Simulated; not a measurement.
# Rb4Se6Cr2, r2SCAN: a self-consistent calculation at fixed positions

Program: an electronic-structure code (development build), plane waves with its own PAW datasets. The cell is disordered. It was generated, and needn't be a real material.

## Input

Lengths are in Å, energies in eV and positions fractional. Keys for the starting density, mixing and convergence are left out.

```yaml
crystal:
  lattice:
    - [8.022978, 1.014335, -0.502593]
    - [-0.856121, 7.500155, -1.16422]
    - [-0.056599, 0.369132, 6.507304]
  atoms:
    - { symbol: Rb, position: [0.505029, 0.816671, 0.359292] }
    - { symbol: Rb, position: [0.231355, 0.234566, 0.481943] }
    - { symbol: Se, position: [0.802757, 0.56583, 0.554717] }
    - { symbol: Se, position: [0.631732, 0.285018, 0.645] }
    - { symbol: Cr, position: [0.431311, 0.055046, 0.933869] }
    - { symbol: Cr, position: [0.115485, 0.609498, 0.227812] }
    - { symbol: Se, position: [0.85042, 0.076717, 0.433723] }
    - { symbol: Se, position: [0.340456, 0.395905, 0.009479] }
    - { symbol: Rb, position: [0.202042, 0.709571, 0.74389] }
    - { symbol: Rb, position: [0.808496, 0.871726, 0.955941] }
    - { symbol: Se, position: [0.664901, 0.4673, 0.023278] }
    - { symbol: Se, position: [0.9373, 0.273478, 0.111046] }
kpoints:
  mp_grid: { grid: [3, 3, 3], shift: [0.0, 0.5, 0.0] }
magnetization:
  spin_polarized: false
scf:
  occupations: { method: fermi_dirac }
  lower_state_search: "off"
hamiltonian:
  pseudopotentials: { kind: paw }
  xc: r2scan
basis:
  ecutwfc: 500
```

## Result

- Free energy: -52737.9391 eV per cell, -4394.8283 eV per atom (its zero depends on the PAW datasets)
- Energy extrapolated to zero smearing: -52737.6957 eV per cell
- Valence electrons: 160
- k-points at the start of the run: 14
- Spin: not polarised

Electrons near each atom are the smooth valence density's integral over a sphere (radii in Å: Rb 1.40, Se 1.40, Cr 1.40). The spheres may overlap, only waves up to 11 Å⁻¹ are summed, and the values aren't ionic charges.

| Atom | Electrons |
|---|---|
| Rb 1 | 7.47 |
| Rb 2 | 7.48 |
| Se 3 | 14.83 |
| Se 4 | 14.77 |
| Cr 5 | 12.77 |
| Cr 6 | 12.72 |
| Se 7 | 14.82 |
| Se 8 | 14.93 |
| Rb 9 | 7.49 |
| Rb 10 | 7.49 |
| Se 11 | 14.79 |
| Se 12 | 14.77 |

Long-wave Fourier components of the smooth valence density, as its integral over the cell times exp(-iG·r), in electrons:

| h k l | d, Å | Re | Im |
|---|---|---|---|
| 1 0 0 | 8.085 | -2.02 | 21.9 |
| 0 1 0 | 7.602 | -23.0 | -26.3 |
| 0 0 1 | 6.476 | 12.2 | -6.43 |
| 1 1 0 | 5.582 | 6.07 | 6.02 |
| 1 -1 0 | 5.496 | -11.1 | -7.31 |
| 1 0 -1 | 5.214 | -8.43 | 3.50 |
| 0 1 -1 | 5.177 | -14.0 | -11.9 |
| 1 0 1 | 4.909 | -18.9 | -39.2 |
| 0 1 1 | 4.715 | -10.0 | -4.97 |
| 1 1 -1 | 4.483 | 0.92 | 1.98 |
| 1 -1 1 | 4.246 | 36.2 | 0.58 |
| 1 -1 -1 | 4.137 | -25.7 | -1.73 |
| 2 0 0 | 4.043 | -17.8 | 13.3 |
| 1 1 1 | 4.012 | -10.1 | 5.18 |

This state isn't known to be the ground state.
